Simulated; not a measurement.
# SnAuLi2, a composed functional: a self-consistent calculation at fixed positions

Program: an electronic-structure code (development build), plane waves with its own PAW datasets. The cell is a known structure type with other elements put in, at an estimated volume. It was generated, and needn't be a real material.

## Input

Lengths are in Å, energies in eV and positions fractional. Keys for the starting density, mixing and convergence are left out.

```yaml
crystal:
  lattice:
    - [0.0, 3.208373, 3.208373]
    - [3.208373, 0.0, 3.208373]
    - [3.208373, 3.208373, 0.0]
  atoms:
    - { symbol: Sn, position: [0.0, 0.0, 0.0] }
    - { symbol: Au, position: [0.75, 0.75, 0.75] }
    - { symbol: Li, position: [0.5, 0.5, 0.5] }
    - { symbol: Li, position: [0.25, 0.25, 0.25] }
kpoints:
  mp_grid: { grid: [5, 5, 5], shift: [0.0, 0.0, 0.0] }
magnetization:
  spin_polarized: false
scf:
  occupations: { method: fermi_dirac }
  lower_state_search: "off"
hamiltonian:
  pseudopotentials: { kind: paw }
  xc: { exchange: { slater: 0.14, b88: 0.86 }, correlation: lda }
basis:
  ecutwfc: 420
```

## Result

- Free energy: -19710.5019 eV per cell, -4927.6255 eV per atom (its zero depends on the PAW datasets)
- Energy extrapolated to zero smearing: -19710.4878 eV per cell
- Valence electrons: 39
- k-points at the start of the run: 10
- Spin: not polarised

Electrons near each atom are the smooth valence density's integral over a sphere (radii in Å: Sn 1.40, Au 1.40, Li 1.40). The spheres may overlap, only waves up to 11 Å⁻¹ are summed, and the values aren't ionic charges.

| Atom | Electrons |
|---|---|
| Sn 1 | 12.43 |
| Au 2 | 17.99 |
| Li 3 | 2.76 |
| Li 4 | 2.76 |

Long-wave Fourier components of the smooth valence density, as its integral over the cell times exp(-iG·r), in electrons:

| h k l | d, Å | Re | Im |
|---|---|---|---|
| 0 0 1 | 3.705 | 7.52 | 11.7 |
| 0 1 0 | 3.705 | 7.52 | 11.7 |
| 1 0 0 | 3.705 | 7.52 | 11.7 |
| 1 1 1 | 3.705 | 7.52 | -11.7 |
| 0 1 1 | 3.208 | -3.75 | 0.00 |
| 1 0 1 | 3.208 | -3.75 | 0.00 |
| 1 1 0 | 3.208 | -3.75 | 0.00 |
| 0 1 -1 | 2.269 | 17.8 | 0.00 |
| 1 0 -1 | 2.269 | 17.8 | 0.00 |
| 1 1 2 | 2.269 | 17.8 | 0.00 |
| 1 2 1 | 2.269 | 17.8 | 0.00 |
| 1 -1 0 | 2.269 | 17.8 | 0.00 |
| 2 1 1 | 2.269 | 17.8 | 0.00 |
| 0 1 2 | 1.935 | 3.50 | -5.13 |

This state isn't known to be the ground state.
